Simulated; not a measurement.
# CdPd, PBE: a self-consistent calculation at fixed positions

Program: an electronic-structure code (development build), plane waves with its own PAW datasets. The cell is a known structure type with other elements put in, then strained and with its atoms displaced. It was generated, and needn't be a real material.

## Input

Lengths are in Å, energies in eV and positions fractional. Keys for the starting density, mixing and convergence are left out.

```yaml
crystal:
  lattice:
    - [-0.096797, 2.981238, 2.960028]
    - [2.870275, 0.025023, 2.838208]
    - [2.886019, 2.875162, 0.009279]
  atoms:
    - { symbol: Cd, position: [0.990216, 0.004648, 0.99148] }
    - { symbol: Pd, position: [0.262296, 0.255761, 0.221788] }
kpoints:
  mp_grid: { grid: [5, 6, 5], shift: [0.0, 0.0, 0.0] }
magnetization:
  spin_polarized: false
scf:
  occupations: { method: fermi_dirac }
  lower_state_search: "off"
hamiltonian:
  pseudopotentials: { kind: paw }
  xc: pbe
basis:
  ecutwfc: 420
```

## Result

- Free energy: -15226.2439 eV per cell, -7613.1220 eV per atom (its zero depends on the PAW datasets)
- Energy extrapolated to zero smearing: -15226.2298 eV per cell
- Valence electrons: 38
- k-points at the start of the run: 76
- Spin: not polarised

Electrons near each atom are the smooth valence density's integral over a sphere (radii in Å: Cd 1.40, Pd 1.40). The spheres may overlap, only waves up to 11 Å⁻¹ are summed, and the values aren't ionic charges.

| Atom | Electrons |
|---|---|
| Cd 1 | 18.95 |
| Pd 2 | 17.35 |

Long-wave Fourier components of the smooth valence density, as its integral over the cell times exp(-iG·r), in electrons:

| h k l | d, Å | Re | Im |
|---|---|---|---|
| 1 0 0 | 3.488 | 13.7 | -12.0 |
| 1 1 1 | 3.337 | 13.5 | 13.8 |
| 0 0 1 | 3.323 | 16.5 | -11.6 |
| 0 1 0 | 3.298 | 13.8 | -12.9 |
| 0 1 1 | 2.924 | 1.88 | -1.27 |
| 1 0 1 | 2.913 | 1.74 | 0.36 |
| 1 1 0 | 2.891 | 1.84 | 1.70 |
| 2 1 1 | 2.099 | 17.7 | 1.33 |
| 1 0 -1 | 2.096 | 17.5 | -1.93 |
| 1 -1 0 | 2.091 | 17.7 | 0.56 |
| 1 1 2 | 2.037 | 16.8 | 3.15 |
| 1 2 1 | 2.018 | 16.9 | 0.74 |
| 0 1 -1 | 2.008 | 16.6 | -2.36 |
| 1 -1 -1 | 1.800 | 9.35 | 6.41 |

This state isn't known to be the ground state.
